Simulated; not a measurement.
# Os2B4, PBE: a self-consistent calculation at fixed positions

Program: an electronic-structure code (development build), plane waves with its own PAW datasets. The cell is strained, with displaced atoms. It was generated, and needn't be a real material.

## Input

Lengths are in Å, energies in eV and positions fractional. Keys for the starting density, mixing and convergence are left out.

```yaml
crystal:
  lattice:
    - [4.839364, 0.009436, -0.008946]
    - [0.005786, 2.969969, 0.001146]
    - [-0.007823, 0.001634, 4.231694]
  atoms:
    - { symbol: Os, position: [0.263744, 0.278089, 0.139766] }
    - { symbol: Os, position: [0.740678, 0.722428, 0.871232] }
    - { symbol: B, position: [0.048077, 0.204274, 0.625317] }
    - { symbol: B, position: [0.448832, 0.234261, 0.604255] }
    - { symbol: B, position: [0.548228, 0.780506, 0.360706] }
    - { symbol: B, position: [0.946001, 0.765482, 0.354462] }
kpoints:
  mp_grid: { grid: [4, 6, 4], shift: [0.5, 0.0, 0.0] }
magnetization:
  spin_polarized: false
scf:
  occupations: { method: fermi_dirac }
  lower_state_search: "off"
hamiltonian:
  pseudopotentials: { kind: paw }
  xc: pbe
basis:
  ecutwfc: 420
```

## Result

- Free energy: -23392.8763 eV per cell, -3898.8127 eV per atom (its zero depends on the PAW datasets)
- Energy extrapolated to zero smearing: -23392.8466 eV per cell
- Valence electrons: 44
- k-points at the start of the run: 48
- Spin: not polarised

Electrons near each atom are the smooth valence density's integral over a sphere (radii in Å: Os 1.40, B 1.15). The spheres may overlap, only waves up to 11 Å⁻¹ are summed, and the values aren't ionic charges.

| Atom | Electrons |
|---|---|
| Os 1 | 15.08 |
| Os 2 | 15.00 |
| B 3 | 3.00 |
| B 4 | 3.16 |
| B 5 | 3.24 |
| B 6 | 3.06 |

Long-wave Fourier components of the smooth valence density, as the integral over the cell of the density times exp(-iG·r), in electrons:

| h k l | d, Å | Re | Im |
|---|---|---|---|
| 1 0 0 | 4.839 | -1.86 | 0.07 |
| 0 0 1 | 4.232 | 10.2 | -1.04 |
| 1 0 -1 | 3.191 | 12.2 | 0.28 |
| 1 0 1 | 3.180 | -13.7 | 1.01 |
| 0 1 0 | 2.970 | -2.21 | 0.06 |
| 1 1 0 | 2.536 | -15.5 | 0.24 |
| 1 -1 0 | 2.527 | 15.9 | -0.23 |
| 0 1 1 | 2.432 | -9.86 | 0.70 |
| 0 1 -1 | 2.430 | 5.75 | 0.49 |
| 2 0 0 | 2.420 | -10.9 | 0.49 |
| 1 1 -1 | 2.176 | -9.35 | -0.46 |
| 1 1 1 | 2.174 | -4.70 | 0.44 |
| 1 -1 -1 | 2.172 | 6.18 | 0.16 |
| 1 -1 1 | 2.167 | 8.03 | -0.29 |

This state isn't known to be the ground state.
